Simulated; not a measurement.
# NaRb3Br2F8, r2SCAN: a self-consistent calculation at fixed positions

Program: an electronic-structure code (development build), plane waves with its own PAW datasets. The cell is a known structure type with other elements put in, at an estimated volume. It was generated, and needn't be a real material.

## Input

Lengths are in Å, energies in eV and positions fractional. Keys for the starting density, mixing and convergence are left out.

```yaml
crystal:
  lattice:
    - [6.16861, 0.0, 0.0]
    - [-3.084305, 5.342175, 0.0]
    - [0.0, 0.0, 8.029288]
  atoms:
    - { symbol: Na, position: [0.0, 0.0, 0.0] }
    - { symbol: Rb, position: [0.0, 0.0, 0.5] }
    - { symbol: Rb, position: [0.3333, 0.6667, 0.145] }
    - { symbol: Rb, position: [0.6667, 0.3333, 0.855] }
    - { symbol: Br, position: [0.3333, 0.6667, 0.743] }
    - { symbol: Br, position: [0.6667, 0.3333, 0.257] }
    - { symbol: F, position: [0.3333, 0.6667, 0.542] }
    - { symbol: F, position: [0.6667, 0.3333, 0.458] }
    - { symbol: F, position: [0.188, 0.812, 0.827] }
    - { symbol: F, position: [0.188, 0.376, 0.827] }
    - { symbol: F, position: [0.624, 0.812, 0.827] }
    - { symbol: F, position: [0.812, 0.188, 0.173] }
    - { symbol: F, position: [0.376, 0.188, 0.173] }
    - { symbol: F, position: [0.812, 0.624, 0.173] }
kpoints:
  mp_grid: { grid: [4, 4, 3], shift: [0.0, 0.0, 0.5] }
magnetization:
  spin_polarized: false
scf:
  occupations: { method: fermi_dirac, width: 0.1163 }
  lower_state_search: "off"
hamiltonian:
  pseudopotentials: { kind: paw }
  xc: r2scan
basis:
  ecutwfc: 500
```

## Result

- Free energy: -23362.2356 eV per cell, -1668.7311 eV per atom (its zero depends on the PAW datasets)
- Energy extrapolated to zero smearing: -23361.9853 eV per cell
- Valence electrons: 106
- k-points at the start of the run: 17
- Spin: not polarised

Electrons near each atom are the smooth valence density's integral over a sphere (radii in Å: Na 1.40, Rb 1.40, Br 1.40, F 0.96). The spheres may overlap, only waves up to 11 Å⁻¹ are summed, and the values aren't ionic charges.

| Atom | Electrons |
|---|---|
| Na 1 | 8.33 |
| Rb 2 | 7.43 |
| Rb 3 | 7.48 |
| Rb 4 | 7.48 |
| Br 5 | 9.58 |
| Br 6 | 9.58 |
| F 7 | 6.90 |
| F 8 | 6.90 |
| F 9 | 6.88 |
| F 10 | 6.88 |
| F 11 | 6.88 |
| F 12 | 6.88 |
| F 13 | 6.88 |
| F 14 | 6.88 |

Long-wave Fourier components of the smooth valence density, as its integral over the cell times exp(-iG·r), in electrons:

| h k l | d, Å | Re | Im |
|---|---|---|---|
| 0 0 1 | 8.029 | 15.5 | 0.00 |
| 0 1 0 | 5.342 | -3.04 | 0.00 |
| 1 0 0 | 5.342 | -3.04 | 0.00 |
| 1 -1 0 | 5.342 | -3.06 | 0.00 |
| 0 1 1 | 4.448 | -10.4 | 0.00 |
| 0 1 -1 | 4.448 | 19.6 | 0.00 |
| 1 0 1 | 4.448 | 19.6 | 0.00 |
| 1 0 -1 | 4.448 | -10.4 | 0.00 |
| 1 -1 1 | 4.448 | -10.4 | 0.00 |
| 1 -1 -1 | 4.448 | 19.6 | 0.00 |
| 0 0 2 | 4.015 | -8.29 | 0.00 |
| 0 1 2 | 3.209 | 12.7 | 0.00 |
| 0 1 -2 | 3.209 | 7.94 | 0.00 |
| 1 0 2 | 3.209 | 7.94 | 0.00 |

This state isn't known to be the ground state.
